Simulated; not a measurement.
# MoSi6, PBE with spin-orbit coupling: a self-consistent calculation at fixed positions

Program: an electronic-structure code (development build), plane waves with its own PAW datasets. The cell is a known structure type with other elements put in, then strained and with its atoms displaced. It was generated, and needn't be a real material.

## Input

Lengths are in Å, energies in eV and positions fractional. Keys for the starting density, mixing and convergence are left out.

```yaml
crystal:
  lattice:
    - [4.81973, 0.103006, 0.073971]
    - [0.103006, 4.882839, 0.022895]
    - [0.073971, 0.022895, 4.972529]
  atoms:
    - { symbol: Mo, position: [0.989282, 0.99556, 0.983346], spin: 2, spin_axis: [0.59335, -0.64829, -0.47714] }
    - { symbol: Si, position: [0.492994, 0.512855, 0.222297] }
    - { symbol: Si, position: [0.51202, 0.490902, 0.809405] }
    - { symbol: Si, position: [0.255098, 0.479709, 0.495001] }
    - { symbol: Si, position: [0.778228, 0.500186, 0.501067] }
    - { symbol: Si, position: [0.509781, 0.193452, 0.505025] }
    - { symbol: Si, position: [0.484791, 0.799692, 0.503807] }
kpoints:
  mp_grid: { grid: [4, 4, 4], shift: [0.5, 0.5, 0.0] }
magnetization:
  noncollinear: true
  spin_orbit: true
scf:
  occupations: { method: fermi_dirac }
hamiltonian:
  pseudopotentials: { kind: paw_fr }
  xc: pbe
basis:
  ecutwfc: 420
```

## Result

- Free energy: -8746.3284 eV per cell, -1249.4755 eV per atom (its zero depends on the PAW datasets)
- Energy extrapolated to zero smearing: -8746.2667 eV per cell
- Valence electrons: 38
- k-points at the start of the run: 64
- Spin: spinor wavefunctions
- Total spin moment of the cell: about (-0.7, -3.5, -1.0) μB

Electrons near each atom are the smooth valence density's integral over a sphere (radii in Å: Mo 1.40, Si 1.40). The spheres may overlap, only waves up to 11 Å⁻¹ are summed, and the values aren't ionic charges. The spin moments are the program's own, under a smooth weight round each atom that overlaps its neighbours', so an atom can show some of a neighbour's spin and they needn't add up to the total.

| Atom | Electrons | Spin moment (x, y, z), μB |
|---|---|---|
| Mo 1 | 12.11 | -0.50, -2.49, -0.75 |
| Si 2 | 5.37 | 0.01, 0.03, 0.01 |
| Si 3 | 4.87 | 0.01, 0.03, 0.01 |
| Si 4 | 5.56 | 0.01, 0.03, 0.01 |
| Si 5 | 5.04 | 0.01, 0.03, 0.01 |
| Si 6 | 5.26 | 0.01, 0.05, 0.01 |
| Si 7 | 5.21 | 0.01, 0.05, 0.01 |

Long-wave Fourier components of the smooth valence density, as its integral over the cell times exp(-iG·r), in electrons:

| h k l | d, Å | Re | Im |
|---|---|---|---|
| 0 0 1 | 4.971 | 1.95 | 1.06 |
| 0 1 0 | 4.879 | 2.46 | 0.07 |
| 1 0 0 | 4.815 | 1.09 | 0.66 |
| 1 0 1 | 3.511 | 10.8 | 1.70 |
| 1 1 0 | 3.502 | 10.9 | 0.77 |
| 0 1 1 | 3.497 | 10.5 | 1.54 |
| 0 1 -1 | 3.468 | 9.98 | -0.68 |
| 1 0 -1 | 3.408 | 11.2 | -0.22 |
| 1 -1 0 | 3.357 | 10.5 | 0.36 |
| 1 1 1 | 2.901 | 8.41 | 1.36 |
| 1 1 -1 | 2.826 | 8.14 | -0.02 |
| 1 -1 1 | 2.802 | 8.29 | 0.89 |
| 1 -1 -1 | 2.763 | 7.53 | -0.39 |
| 0 0 2 | 2.485 | 7.67 | 1.49 |

This state isn't known to be the ground state.
